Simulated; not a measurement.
# BaRh2Li2Ge2, PBE: a self-consistent calculation at fixed positions

Program: an electronic-structure code (development build), plane waves with its own PAW datasets. The cell is a known structure type with other elements put in, then strained and with its atoms displaced. It was generated, and needn't be a real material.

## Input

Lengths are in Å, energies in eV and positions fractional. Keys for the starting density, mixing and convergence are left out.

```yaml
crystal:
  lattice:
    - [4.472439, -0.004171, -0.003357]
    - [-2.239832, 3.83742, 0.014677]
    - [-0.003942, -2.528498, 8.417607]
  atoms:
    - { symbol: Ba, position: [0.91085, 0.874132, 0.974502] }
    - { symbol: Rh, position: [0.903742, 0.722748, 0.62574], spin: 1, spin_axis: [-0.41887, 0.12308, -0.89967] }
    - { symbol: Rh, position: [0.128516, 0.308829, 0.392576], spin: 1, spin_axis: [0.71716, -0.39719, 0.57265] }
    - { symbol: Li, position: [0.351997, 0.805559, 0.288276] }
    - { symbol: Li, position: [0.604691, 0.106151, 0.714299] }
    - { symbol: Ge, position: [0.827454, 0.573666, 0.272521] }
    - { symbol: Ge, position: [0.274962, 0.566552, 0.747613] }
kpoints:
  mp_grid: { grid: [5, 5, 2], shift: [0.0, 0.5, 0.5] }
magnetization:
  noncollinear: true
  spin_orbit: false
scf:
  occupations: { method: fermi_dirac }
hamiltonian:
  pseudopotentials: { kind: paw }
  xc: pbe
basis:
  ecutwfc: 420
```

## Result

- Free energy: -27754.6177 eV per cell, -3964.9454 eV per atom (its zero depends on the PAW datasets)
- Energy extrapolated to zero smearing: -27754.5334 eV per cell
- Valence electrons: 78
- k-points at the start of the run: 25
- Spin: spinor wavefunctions, with every site's spin moment under 0.01 μB

Electrons near each atom are the smooth valence density's integral over a sphere (radii in Å: Ba 1.40, Rh 1.40, Li 1.40, Ge 1.40). The spheres may overlap, only waves up to 11 Å⁻¹ are summed, and the values aren't ionic charges.

| Atom | Electrons |
|---|---|
| Ba 1 | 7.50 |
| Rh 2 | 16.10 |
| Rh 3 | 16.03 |
| Li 4 | 3.33 |
| Li 5 | 3.14 |
| Ge 6 | 12.90 |
| Ge 7 | 13.04 |

Long-wave Fourier components of the smooth valence density, as its integral over the cell times exp(-iG·r), in electrons:

| h k l | d, Å | Re | Im |
|---|---|---|---|
| 0 0 1 | 8.426 | -18.7 | 2.88 |
| 0 0 2 | 4.213 | -18.5 | 4.33 |
| 1 -1 0 | 3.825 | 8.26 | -0.91 |
| 1 0 0 | 3.817 | 23.9 | -0.91 |
| 0 1 -1 | 3.788 | 22.7 | 0.47 |
| 1 -1 1 | 3.693 | -7.32 | -2.16 |
| 1 0 -1 | 3.690 | -16.0 | 8.02 |
| 0 1 0 | 3.677 | -20.3 | 13.9 |
| 1 -1 -1 | 3.305 | 2.92 | 0.96 |
| 1 0 1 | 3.297 | -3.43 | -1.47 |
| 0 1 -2 | 3.269 | -0.42 | -4.99 |
| 0 1 1 | 3.066 | -3.61 | 4.21 |
| 1 0 -2 | 3.065 | -8.12 | 0.95 |
| 1 -1 2 | 3.064 | -6.48 | 1.97 |

This state isn't known to be the ground state.
